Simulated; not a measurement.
# F6CrHg, LDA +U: a self-consistent calculation at fixed positions

Program: an electronic-structure code (development build), plane waves with its own PAW datasets. The cell is a slab in vacuum. It was generated, and needn't be a real material.

## Input

Lengths are in Å, energies in eV and positions fractional. Keys for the starting density, mixing and convergence are left out.

```yaml
crystal:
  lattice:
    - [5.104002, 0.0, 0.0]
    - [0.139134, -5.49192, 0.0]
    - [0.0, 0.0, 19.92033512]
  atoms:
    - { symbol: F, position: [0.941724, 0.562982, 0.51038477], spin: 0.0 }
    - { symbol: F, position: [0.504301, 0.445423, 0.57330035], spin: 0.0 }
    - { symbol: F, position: [0.51392, 0.666605, 0.45421683], spin: 0.0 }
    - { symbol: F, position: [0.349932, 0.884988, 0.57176341], spin: 0.0 }
    - { symbol: F, position: [0.768298, 0.00468, 0.51524982], spin: 0.0 }
    - { symbol: F, position: [0.307236, 0.143769, 0.42669965], spin: 0.0 }
    - { symbol: Cr, position: [0.653661, 0.703867, 0.5316932], spin: 3.0 }
    - { symbol: Hg, position: [0.16153, 0.2359, 0.53961334], spin: 0.0 }
kpoints:
  mp_grid: { grid: [4, 4, 1], shift: [0.0, 0.5, 0.0] }
magnetization:
  spin_polarized: true
scf:
  occupations: { method: fermi_dirac }
  lower_state_search: "off"
hamiltonian:
  pseudopotentials: { kind: paw }
  xc: lda
  hubbard:
    projectors: all-electron-ortho-atomic
    sites: [{ species: Cr, l: d, u: 4.4, j: 0.49 }]
efield:
  axis: 3
  dipole_correction: true
basis:
  ecutwfc: 420
```

## Result

- Free energy: -21600.5142 eV per cell, -2700.0643 eV per atom (its zero depends on the PAW datasets)
- Energy extrapolated to zero smearing: -21600.4476 eV per cell
- Valence electrons: 76
- k-points at the start of the run: 8
- Spin: collinear
- Total spin moment of the cell: about 2.0 μB

Electrons near each atom are the smooth valence density's integral over a sphere (radii in Å: F 0.96, Cr 1.40, Hg 1.40). The spheres may overlap, only waves up to 11 Å⁻¹ are summed, and the values aren't ionic charges. The spin moments are the program's own, from other spheres that don't overlap.

| Atom | Electrons | Spin moment, μB |
|---|---|---|
| F 1 | 6.77 | 0.03 |
| F 2 | 6.70 | -0.01 |
| F 3 | 6.64 | -0.06 |
| F 4 | 6.66 | 0.00 |
| F 5 | 6.67 | -0.02 |
| F 6 | 6.43 | -0.40 |
| Cr 7 | 15.34 | 1.83 |
| Hg 8 | 18.34 | 0.00 |

Eigenvalues of the Hubbard occupation matrices (spin up; spin down):

- Cr 7 3d: 0.29 0.31 0.65 0.96 0.97; 0.12 0.13 0.15 0.23 0.25

Long-wave Fourier components of the smooth valence density, as its integral over the cell times exp(-iG·r), in electrons:

| h k l | d, Å | Re | Im |
|---|---|---|---|
| 0 0 1 | 19.920 | -71.9 | 9.61 |
| 0 0 2 | 9.960 | 60.6 | -17.8 |
| 0 0 3 | 6.640 | -44.5 | 23.6 |
| 0 1 0 | 5.492 | -1.73 | -0.56 |
| 0 1 1 | 5.294 | 2.01 | -1.40 |
| 0 1 -1 | 5.294 | 1.72 | 1.65 |
| 1 0 0 | 5.102 | -10.2 | -6.45 |
| 0 0 4 | 4.980 | 26.8 | -26.4 |
| 1 0 1 | 4.943 | 9.28 | 4.57 |
| 1 0 -1 | 4.943 | 8.21 | 5.51 |
| 0 1 2 | 4.809 | -2.77 | 3.61 |
| 0 1 -2 | 4.809 | -1.61 | -1.50 |
| 1 0 2 | 4.541 | -5.67 | -0.74 |
| 1 0 -2 | 4.541 | -3.78 | -1.61 |

This state isn't known to be the ground state.
